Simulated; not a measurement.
# Pb2Ag2Br2O2, a composed functional: a self-consistent calculation at fixed positions

Program: an electronic-structure code (development build), plane waves with its own PAW datasets. The cell is strained, with displaced atoms. It was generated, and needn't be a real material.

## Input

Lengths are in Å, energies in eV and positions fractional. Keys for the starting density, mixing and convergence are left out.

```yaml
crystal:
  lattice:
    - [3.885273, -0.05417, -0.012521]
    - [-0.05417, 3.906174, 0.000544]
    - [-0.034818, 0.001514, 11.117688]
  atoms:
    - { symbol: Pb, position: [0.188791, 0.292321, 0.8802] }
    - { symbol: Pb, position: [0.794971, 0.782318, 0.11075] }
    - { symbol: Ag, position: [0.288325, 0.306461, 0.335925] }
    - { symbol: Ag, position: [0.79559, 0.733268, 0.668839] }
    - { symbol: Br, position: [0.296515, 0.272217, 0.576528] }
    - { symbol: Br, position: [0.727386, 0.73884, 0.401622] }
    - { symbol: O, position: [0.66911, 0.183716, 0.996662] }
    - { symbol: O, position: [0.267247, 0.780203, 0.997053] }
kpoints:
  mp_grid: { grid: [3, 3, 1], shift: [0, 0, 0] }
magnetization:
  spin_polarized: false
scf:
  occupations: { method: fermi_dirac }
hamiltonian:
  pseudopotentials: { kind: paw }
  xc: { exchange: pbe, correlation: pbe, exx: { coeff: 0.313 } }
basis:
  ecutwfc: 420
```

## Result

The hybrid ran on the mesh above. Its free energy and density were then corrected to a 5×5×2 mesh, by adding the change that a PBE run showed between the two meshes.

- Free energy: -45705.0991 eV per cell, -5713.1374 eV per atom (its zero depends on the PAW datasets)
- Valence electrons: 92
- k-points at the start of the run: 5
- Spin: not polarised

Electrons near each atom are the smooth valence density's integral over a sphere (radii in Å: Pb 1.40, Ag 1.40, Br 1.40, O 0.95). The spheres may overlap, only waves up to 11 Å⁻¹ are summed, and the values aren't ionic charges.

| Atom | Electrons |
|---|---|
| Pb 1 | 11.90 |
| Pb 2 | 12.04 |
| Ag 3 | 17.98 |
| Ag 4 | 17.83 |
| Br 5 | 6.15 |
| Br 6 | 6.21 |
| O 7 | 5.69 |
| O 8 | 5.66 |

Long-wave Fourier components of the smooth valence density, as its integral over the cell times exp(-iG·r), in electrons:

| h k l | d, Å | Re | Im |
|---|---|---|---|
| 0 0 1 | 11.117 | 2.01 | 0.28 |
| 0 0 2 | 5.559 | 2.39 | 1.76 |
| 0 1 0 | 3.905 | -5.14 | 1.38 |
| 1 0 0 | 3.884 | 1.90 | -0.32 |
| 0 0 3 | 3.706 | 29.3 | -1.42 |
| 0 1 1 | 3.684 | -1.56 | 1.19 |
| 0 1 -1 | 3.684 | 14.8 | 0.79 |
| 1 0 -1 | 3.674 | 11.2 | -6.38 |
| 1 0 1 | 3.659 | -6.05 | 7.49 |
| 0 1 2 | 3.196 | 37.4 | -6.81 |
| 0 1 -2 | 3.195 | -26.3 | 5.58 |
| 1 0 -2 | 3.193 | -34.9 | 3.94 |
| 1 0 2 | 3.174 | 28.0 | -5.90 |
| 1 -1 0 | 2.793 | 31.8 | -0.54 |

This state isn't known to be the ground state.
